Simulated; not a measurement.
# F6SrSbCs2, PBE: a self-consistent calculation at fixed positions

Program: an electronic-structure code (development build), plane waves with its own PAW datasets. The cell is disordered. It was generated, and needn't be a real material.

## Input

Lengths are in Å, energies in eV and positions fractional. Keys for the starting density, mixing and convergence are left out.

```yaml
crystal:
  lattice:
    - [5.252665, 1.190665, -0.842845]
    - [-0.041446, 5.573845, -0.209346]
    - [1.705508, 0.416695, 7.00095]
  atoms:
    - { symbol: F, position: [0.294213, 0.084352, 0.801139] }
    - { symbol: F, position: [0.430857, 0.873745, 0.959131] }
    - { symbol: F, position: [0.069134, 0.13978, 0.079147] }
    - { symbol: F, position: [0.111923, 0.755965, 0.260044] }
    - { symbol: F, position: [0.045958, 0.315618, 0.880693] }
    - { symbol: F, position: [0.507006, 0.197604, 0.625889] }
    - { symbol: Sr, position: [0.926055, 0.786616, 0.912768] }
    - { symbol: Sb, position: [0.440312, 0.867274, 0.370835] }
    - { symbol: Cs, position: [0.495775, 0.37116, 0.082139] }
    - { symbol: Cs, position: [0.941526, 0.391207, 0.497272] }
kpoints:
  mp_grid: { grid: [4, 4, 3], shift: [0.0, 0.0, 0.0] }
magnetization:
  spin_polarized: false
scf:
  occupations: { method: fermi_dirac }
  lower_state_search: "off"
hamiltonian:
  pseudopotentials: { kind: paw }
  xc: pbe
basis:
  ecutwfc: 420
```

## Result

- Free energy: -26215.6910 eV per cell, -2621.5691 eV per atom (its zero depends on the PAW datasets)
- Energy extrapolated to zero smearing: -26215.5487 eV per cell
- Valence electrons: 85
- k-points at the start of the run: 26
- Spin: not polarised

Electrons near each atom are the smooth valence density's integral over a sphere (radii in Å: F 0.96, Sr 1.40, Sb 1.40, Cs 1.40). The spheres may overlap, only waves up to 11 Å⁻¹ are summed, and the values aren't ionic charges.

| Atom | Electrons |
|---|---|
| F 1 | 6.62 |
| F 2 | 6.63 |
| F 3 | 6.67 |
| F 4 | 6.66 |
| F 5 | 6.69 |
| F 6 | 6.61 |
| Sr 7 | 7.92 |
| Sb 8 | 12.87 |
| Cs 9 | 6.73 |
| Cs 10 | 6.71 |

Long-wave Fourier components of the smooth valence density, as its integral over the cell times exp(-iG·r), in electrons:

| h k l | d, Å | Re | Im |
|---|---|---|---|
| 0 0 1 | 7.188 | 11.3 | -1.60 |
| 0 1 0 | 5.445 | 15.1 | -1.61 |
| 1 0 0 | 5.301 | -2.48 | -16.8 |
| 1 0 1 | 4.458 | 7.96 | -2.57 |
| 0 1 -1 | 4.341 | -11.7 | -2.42 |
| 0 1 1 | 4.340 | 18.2 | -0.81 |
| 1 1 0 | 4.290 | -11.1 | -15.4 |
| 1 0 -1 | 4.097 | 12.8 | -6.17 |
| 1 1 1 | 3.805 | -0.17 | -14.2 |
| 0 0 2 | 3.594 | 6.38 | 13.6 |
| 1 1 -1 | 3.573 | 4.13 | 10.2 |
| 1 -1 0 | 3.445 | -11.5 | -6.57 |
| 1 -1 1 | 3.178 | 19.7 | 6.78 |
| 1 0 2 | 3.105 | 5.24 | 8.75 |

This state isn't known to be the ground state.
